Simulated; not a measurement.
# H2CCl2Ba2, r2SCAN: a self-consistent calculation at fixed positions

Program: an electronic-structure code (development build), plane waves with its own PAW datasets. The cell is a known structure type with other elements put in, at an estimated volume. It was generated, and needn't be a real material.

## Input

Lengths are in Å, energies in eV and positions fractional. Keys for the starting density, mixing and convergence are left out.

```yaml
crystal:
  lattice:
    - [0.0, 4.373518, 0.0]
    - [4.950147, -2.186759, 0.0]
    - [1.017346, 0.0, -7.389391]
  atoms:
    - { symbol: H, position: [0.1156, 0.2312, 0.5542] }
    - { symbol: H, position: [0.8844, 0.7688, 0.4458] }
    - { symbol: C, position: [0.0, 0.0, 0.5] }
    - { symbol: Cl, position: [0.37041, 0.74082, 0.85173] }
    - { symbol: Cl, position: [0.62959, 0.25918, 0.14827] }
    - { symbol: Ba, position: [0.31766, 0.63532, 0.27079] }
    - { symbol: Ba, position: [0.68234, 0.36468, 0.72921] }
kpoints:
  mp_grid: { grid: [5, 4, 3], shift: [0.5, 0.0, 0.0] }
magnetization:
  spin_polarized: false
scf:
  occupations: { method: fermi_dirac, width: 0.0251 }
  lower_state_search: "off"
hamiltonian:
  pseudopotentials: { kind: paw }
  xc: r2scan
basis:
  ecutwfc: 500
```

## Result

- Free energy: -14384.0977 eV per cell, -2054.8711 eV per atom (its zero depends on the PAW datasets)
- Energy extrapolated to zero smearing: -14384.0945 eV per cell
- Valence electrons: 40
- k-points at the start of the run: 31
- Spin: not polarised

Electrons near each atom are the smooth valence density's integral over a sphere (radii in Å: H 0.66, C 1.06, Cl 1.28, Ba 1.40). The spheres may overlap, only waves up to 11 Å⁻¹ are summed, and the values aren't ionic charges.

| Atom | Electrons |
|---|---|
| H 1 | 0.69 |
| H 2 | 0.69 |
| C 3 | 3.58 |
| Cl 4 | 6.26 |
| Cl 5 | 6.26 |
| Ba 6 | 7.34 |
| Ba 7 | 7.34 |

Long-wave Fourier components of the smooth valence density, as its integral over the cell times exp(-iG·r), in electrons:

| h k l | d, Å | Re | Im |
|---|---|---|---|
| 0 0 1 | 7.389 | -0.09 | 0.00 |
| 0 1 0 | 4.904 | -5.05 | 0.00 |
| 0 1 1 | 4.370 | -2.56 | 0.00 |
| 1 0 0 | 3.994 | -6.72 | 0.00 |
| 1 -1 0 | 3.994 | -6.72 | 0.00 |
| 0 1 -1 | 3.851 | -3.00 | 0.00 |
| 0 0 2 | 3.695 | -7.71 | 0.00 |
| 1 0 1 | 3.599 | -9.78 | 0.00 |
| 1 -1 -1 | 3.599 | -9.79 | 0.00 |
| 1 0 -1 | 3.435 | -4.11 | 0.00 |
| 1 -1 1 | 3.435 | -4.10 | 0.00 |
| 0 1 2 | 3.166 | -1.94 | 0.00 |
| 1 0 2 | 2.791 | 11.7 | 0.00 |
| 1 -1 -2 | 2.791 | 11.7 | 0.00 |

This state isn't known to be the ground state.
